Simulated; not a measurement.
# Cu8La, PBE: a self-consistent calculation at fixed positions

Program: an electronic-structure code (development build), plane waves with its own PAW datasets. The system is an isolated atom, molecule or cluster in a periodic box.

## Input

Lengths are in Å, energies in eV and positions fractional. Keys for the starting density, mixing and convergence are left out.

```yaml
crystal:
  lattice:
    - [16.449915, 0.0, 0.0]
    - [0.0, 16.423216, 0.0]
    - [0.0, 0.0, 15.407464]
  atoms:
    - { symbol: Cu, position: [0.581821432, 0.432832933, 0.656497324] }
    - { symbol: La, position: [0.498771945, 0.500312751, 0.501367567] }
    - { symbol: Cu, position: [0.678265496, 0.522642367, 0.484787507] }
    - { symbol: Cu, position: [0.438444284, 0.586328744, 0.655115482] }
    - { symbol: Cu, position: [0.538701211, 0.677742461, 0.48331581] }
    - { symbol: Cu, position: [0.464226804, 0.322257539, 0.519237671] }
    - { symbol: Cu, position: [0.560485851, 0.412592684, 0.343502676] }
    - { symbol: Cu, position: [0.321734504, 0.476201219, 0.513915687] }
    - { symbol: Cu, position: [0.41946135, 0.56676674, 0.344121238] }
kpoints:
  mp_grid: { grid: [1, 1, 1], shift: [0.0, 0.0, 0.0] }
magnetization:
  spin_polarized: false
scf:
  occupations: { method: fermi_dirac }
  lower_state_search: "off"
hamiltonian:
  pseudopotentials: { kind: paw }
  xc: pbe
basis:
  ecutwfc: 420
```

## Result

- Free energy: -59233.5719 eV per cell, -6581.5080 eV per atom (its zero depends on the PAW datasets)
- Energy extrapolated to zero smearing: -59233.3461 eV per cell
- Valence electrons: 163
- k-points at the start of the run: 1
- Spin: not polarised

Electrons near each atom are the smooth valence density's integral over a sphere (radii in Å: Cu 1.40, La 1.40). The spheres may overlap, only waves up to 11 Å⁻¹ are summed, and the values aren't ionic charges.

| Atom | Electrons |
|---|---|
| Cu 1 | 17.98 |
| La 2 | 8.17 |
| Cu 3 | 17.98 |
| Cu 4 | 17.99 |
| Cu 5 | 17.97 |
| Cu 6 | 17.97 |
| Cu 7 | 17.97 |
| Cu 8 | 17.99 |
| Cu 9 | 17.98 |

Long-wave Fourier components of the smooth valence density, as its integral over the cell times exp(-iG·r), in electrons:

| h k l | d, Å | Re | Im |
|---|---|---|---|
| 1 0 0 | 16.450 | -131 | 0.27 |
| 0 1 0 | 16.423 | -131 | -0.27 |
| 0 0 1 | 15.408 | -127 | 0.19 |
| 1 1 0 | 11.622 | 103 | 0.17 |
| 1 -1 0 | 11.622 | 99.2 | -0.31 |
| 1 0 1 | 11.245 | 99.8 | -0.35 |
| 1 0 -1 | 11.245 | 98.9 | -0.01 |
| 0 1 1 | 11.237 | 100 | 0.01 |
| 0 1 -1 | 11.237 | 98.6 | 0.14 |
| 1 1 1 | 9.279 | -69.0 | 0.04 |
| 1 1 -1 | 9.279 | -69.8 | -0.17 |
| 1 -1 1 | 9.279 | -77.5 | 0.08 |
| 1 -1 -1 | 9.279 | -78.5 | 0.06 |
| 2 0 0 | 8.225 | 64.6 | -0.43 |

This state isn't known to be the ground state.
